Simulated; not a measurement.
# Sn2As2Na2, r2SCAN: a self-consistent calculation at fixed positions

Program: an electronic-structure code (development build), plane waves with its own PAW datasets. The cell matches entry 4003855 of the Crystallography Open Database, at 1.031 times its volume per atom.

## Input

Lengths are in Å, energies in eV and positions fractional. Keys for the starting density, mixing and convergence are left out.

```yaml
crystal:
  lattice:
    - [4.05630176, 0.0, 0.0]
    - [-2.02815088, 3.51285835, 0.0]
    - [0.0, 0.0, 11.88703523]
  atoms:
    - { symbol: Sn, position: [0.0, 0.0, 0.35787] }
    - { symbol: Sn, position: [0.0, 0.0, 0.85787] }
    - { symbol: As, position: [0.33333, 0.66667, 0.4737] }
    - { symbol: As, position: [0.66667, 0.33333, 0.9737] }
    - { symbol: Na, position: [0.66667, 0.33333, 0.6437] }
    - { symbol: Na, position: [0.33333, 0.66667, 0.1437] }
kpoints:
  mp_grid: { grid: [5, 5, 2], shift: [0.0, 0.0, 0.0] }
magnetization:
  spin_polarized: false
scf:
  occupations: { method: fermi_dirac, width: 0.0236 }
  lower_state_search: "off"
hamiltonian:
  pseudopotentials: { kind: paw }
  xc: r2scan
basis:
  ecutwfc: 500
```

## Result

- Free energy: -24786.0832 eV per cell, -4131.0139 eV per atom (its zero depends on the PAW datasets)
- Energy extrapolated to zero smearing: -24786.0832 eV per cell
- Valence electrons: 76
- k-points at the start of the run: 10
- Spin: not polarised

Electrons near each atom are the smooth valence density's integral over a sphere (radii in Å: Sn 1.40, As 1.40, Na 1.40). The spheres may overlap, only waves up to 11 Å⁻¹ are summed, and the values aren't ionic charges.

| Atom | Electrons |
|---|---|
| Sn 1 | 12.21 |
| Sn 2 | 12.21 |
| As 3 | 14.08 |
| As 4 | 14.08 |
| Na 5 | 8.19 |
| Na 6 | 8.19 |

Long-wave Fourier components of the smooth valence density, as its integral over the cell times exp(-iG·r), in electrons:

| h k l | d, Å | Re | Im |
|---|---|---|---|
| 0 0 2 | 5.944 | 16.5 | 16.2 |
| 0 1 0 | 3.513 | 0.37 | 0.00 |
| 1 0 0 | 3.513 | 0.37 | 0.00 |
| 1 -1 0 | 3.513 | 0.37 | 0.00 |
| 0 1 1 | 3.369 | 12.5 | -11.2 |
| 0 1 -1 | 3.369 | -12.5 | -11.2 |
| 1 0 1 | 3.369 | -12.5 | 11.2 |
| 1 0 -1 | 3.369 | 12.5 | 11.2 |
| 1 -1 1 | 3.369 | 12.5 | -11.2 |
| 1 -1 -1 | 3.369 | -12.5 | -11.2 |
| 0 1 2 | 3.024 | -11.7 | 19.2 |
| 0 1 -2 | 3.024 | -11.7 | -19.2 |
| 1 0 2 | 3.024 | -11.7 | 19.2 |
| 1 0 -2 | 3.024 | -11.7 | -19.2 |

This state isn't known to be the ground state.
